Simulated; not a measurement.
# SmOs, a composed functional: a self-consistent calculation at fixed positions

Program: an electronic-structure code (development build), plane waves with its own PAW datasets. The cell is a known structure type with other elements put in, at an estimated volume. It was generated, and needn't be a real material.

## Input

Lengths are in Å, energies in eV and positions fractional. Keys for the starting density, mixing and convergence are left out.

```yaml
crystal:
  lattice:
    - [0.0, 2.63620019, 2.63620019]
    - [2.63620019, 0.0, 2.63620019]
    - [2.63620019, 2.63620019, 0.0]
  atoms:
    - { symbol: Sm, position: [0.0, 0.0, 0.0], spin: 5.0 }
    - { symbol: Os, position: [0.5, 0.5, 0.5], spin: 2.0 }
kpoints:
  mp_grid: { grid: [4, 4, 4], shift: [0, 0, 0] }
magnetization:
  spin_polarized: true
scf:
  occupations: { method: fermi_dirac }
hamiltonian:
  pseudopotentials: { kind: paw }
  xc:
    exchange: pbe
    correlation: pbe
    exx: { coeff: 0.437, omega: 0.333 }
basis:
  ecutwfc: 420
```

## Result

The hybrid ran on the mesh above. Its free energy and density were then corrected to a 6×6×6 mesh, by adding the change that a PBE run showed between the two meshes.

- Free energy: -19632.3839 eV per cell, -9816.1920 eV per atom (its zero depends on the PAW datasets)
- Valence electrons: 32
- Spin: collinear
- Total spin moment of the cell: about 4.0 μB

Electrons near each atom are the smooth valence density's integral over a sphere (radii in Å: Sm 1.40, Os 1.40). The spheres may overlap, only waves up to 11 Å⁻¹ are summed, and the values aren't ionic charges. The spin moments are the program's own, from other spheres that don't overlap.

| Atom | Electrons | Spin moment, μB |
|---|---|---|
| Sm 1 | 14.31 | 5.04 |
| Os 2 | 15.29 | -1.16 |

Long-wave Fourier components of the smooth valence density, as its integral over the cell times exp(-iG·r), in electrons:

| h k l | d, Å | Re | Im |
|---|---|---|---|
| 0 1 0 | 3.044 | -0.57 | 0.00 |
| 1 0 0 | 3.044 | -0.57 | 0.00 |
| 1 1 1 | 3.044 | -0.57 | 0.00 |
| 0 0 1 | 3.044 | -0.57 | 0.00 |
| 0 1 1 | 2.636 | 15.4 | 0.00 |
| 1 0 1 | 2.636 | 15.3 | 0.00 |
| 1 1 0 | 2.636 | 15.4 | 0.00 |
| 1 2 1 | 1.864 | 8.77 | 0.00 |
| 2 1 1 | 1.864 | 8.72 | 0.00 |
| 0 1 -1 | 1.864 | 8.76 | 0.00 |
| 1 0 -1 | 1.864 | 8.77 | 0.00 |
| 1 1 2 | 1.864 | 8.78 | 0.00 |
| 1 -1 0 | 1.864 | 8.78 | 0.00 |
| 1 2 2 | 1.590 | -0.04 | 0.00 |

This state isn't known to be the ground state. An open f shell has many self-consistent states, and a run often ends in a higher one.
